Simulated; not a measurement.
# Ru2As2, PBE +U: a self-consistent calculation at fixed positions

Program: an electronic-structure code (development build), plane waves with its own PAW datasets. The cell is a known structure type with other elements put in, at an estimated volume. It was generated, and needn't be a real material.

## Input

Lengths are in Å, energies in eV and positions fractional. Keys for the starting density, mixing and convergence are left out.

```yaml
crystal:
  lattice:
    - [5.2042816, 2.6021408, 2.6021408]
    - [2.6021408, 5.2042816, 2.6021408]
    - [2.6021408, 2.6021408, 5.2042816]
  atoms:
    - { symbol: Ru, position: [0.0, 0.0, 0.0], spin: 5.0 }
    - { symbol: Ru, position: [0.5, 0.5, 0.5], spin: 5.0 }
    - { symbol: As, position: [0.25, 0.25, 0.25] }
    - { symbol: As, position: [0.75, 0.75, 0.75] }
kpoints:
  mp_grid: { grid: [6, 6, 6], shift: [0.0, 0.0, 0.0] }
magnetization:
  spin_polarized: true
scf:
  occupations: { method: fermi_dirac }
  lower_state_search: "off"
hamiltonian:
  pseudopotentials: { kind: paw }
  xc: pbe
  hubbard:
    projectors: all-electron-ortho-atomic
    sites: [{ species: Ru, l: d, u_eff: 2.24 }]
basis:
  ecutwfc: 420
```

## Result

- Free energy: -21464.3443 eV per cell, -5366.0861 eV per atom (its zero depends on the PAW datasets)
- Energy extrapolated to zero smearing: -21464.2767 eV per cell
- Valence electrons: 62
- k-points at the start of the run: 32
- Spin: collinear
- Total spin moment of the cell: about 0.8 μB

Electrons near each atom are the smooth valence density's integral over a sphere (radii in Å: Ru 1.40, As 1.40). The spheres may overlap, only waves up to 11 Å⁻¹ are summed, and the values aren't ionic charges. The spin moments are the program's own, from other spheres that don't overlap.

| Atom | Electrons | Spin moment, μB |
|---|---|---|
| Ru 1 | 15.08 | 0.32 |
| Ru 2 | 15.08 | 0.32 |
| As 3 | 14.16 | 0.02 |
| As 4 | 14.16 | 0.02 |

Long-wave Fourier components of the smooth valence density, as its integral over the cell times exp(-iG·r), in electrons:

| h k l | d, Å | Re | Im |
|---|---|---|---|
| 0 1 1 | 3.005 | -0.58 | 0.00 |
| 1 0 1 | 3.005 | -0.58 | 0.00 |
| 1 1 0 | 3.005 | -0.58 | 0.00 |
| 2 2 2 | 3.005 | -0.58 | 0.00 |
| 1 1 2 | 2.602 | 34.7 | 0.00 |
| 1 2 1 | 2.602 | 34.7 | 0.00 |
| 2 1 1 | 2.602 | 34.7 | 0.00 |
| 2 3 3 | 1.840 | 23.1 | 0.00 |
| 3 2 3 | 1.840 | 23.1 | 0.00 |
| 0 1 -1 | 1.840 | 23.1 | 0.00 |
| 1 0 -1 | 1.840 | 23.1 | 0.00 |
| 1 -1 0 | 1.840 | 23.1 | 0.00 |
| 3 3 2 | 1.840 | 23.1 | 0.00 |
| 2 3 1 | 1.569 | -3.81 | 0.00 |

This state isn't known to be the ground state.
